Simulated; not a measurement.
# Sn4Si4, PBE: a self-consistent calculation at fixed positions

Program: an electronic-structure code (development build), plane waves with its own PAW datasets. The cell is a known structure type with other elements put in, at an estimated volume. It was generated, and needn't be a real material.

## Input

Lengths are in Å, energies in eV and positions fractional. Keys for the starting density, mixing and convergence are left out.

```yaml
crystal:
  lattice:
    - [5.580312, 0.0, 0.0]
    - [0.060387, 5.579984, 0.0]
    - [0.060387, 0.05973, 5.579665]
  atoms:
    - { symbol: Sn, position: [0.0, 0.0, 0.0] }
    - { symbol: Sn, position: [0.5, 0.5, 0.0] }
    - { symbol: Sn, position: [0.0, 0.5, 0.5] }
    - { symbol: Sn, position: [0.5, 0.0, 0.5] }
    - { symbol: Si, position: [0.5, 0.5, 0.5] }
    - { symbol: Si, position: [0.0, 0.0, 0.5] }
    - { symbol: Si, position: [0.5, 0.0, 0.0] }
    - { symbol: Si, position: [0.0, 0.5, 0.0] }
kpoints:
  mp_grid: { grid: [3, 3, 3], shift: [0.0, 0.0, 0.0] }
magnetization:
  spin_polarized: false
scf:
  occupations: { method: gaussian, width: 0.1419 }
  lower_state_search: "off"
hamiltonian:
  pseudopotentials: { kind: paw }
  xc: pbe
basis:
  ecutwfc: 420
```

## Result

- Free energy: -26637.2885 eV per cell, -3329.6611 eV per atom (its zero depends on the PAW datasets)
- Energy extrapolated to zero smearing: -26637.2520 eV per cell
- Valence electrons: 72
- k-points at the start of the run: 6
- Spin: not polarised

Electrons near each atom are the smooth valence density's integral over a sphere (radii in Å: Sn 1.40, Si 1.40). The spheres may overlap, only waves up to 11 Å⁻¹ are summed, and the values aren't ionic charges.

| Atom | Electrons |
|---|---|
| Sn 1 | 12.28 |
| Sn 2 | 12.28 |
| Sn 3 | 12.28 |
| Sn 4 | 12.28 |
| Si 5 | 3.18 |
| Si 6 | 3.18 |
| Si 7 | 3.18 |
| Si 8 | 3.18 |

Long-wave Fourier components of the smooth valence density, as its integral over the cell times exp(-iG·r), in electrons:

| h k l | d, Å | Re | Im |
|---|---|---|---|
| 1 1 1 | 3.256 | 29.6 | 0.00 |
| 1 -1 1 | 3.210 | 29.3 | 0.00 |
| 1 1 -1 | 3.210 | 29.3 | 0.00 |
| 1 -1 -1 | 3.210 | 29.3 | 0.00 |
| 0 0 2 | 2.790 | 33.6 | 0.00 |
| 2 0 0 | 2.790 | 33.6 | 0.00 |
| 0 2 0 | 2.790 | 33.6 | 0.00 |
| 2 0 2 | 1.983 | 20.6 | 0.00 |
| 0 2 2 | 1.983 | 20.6 | 0.00 |
| 2 2 0 | 1.983 | 20.6 | 0.00 |
| 0 2 -2 | 1.962 | 20.2 | 0.00 |
| 2 0 -2 | 1.962 | 20.2 | 0.00 |
| 2 -2 0 | 1.962 | 20.2 | 0.00 |

This state isn't known to be the ground state.
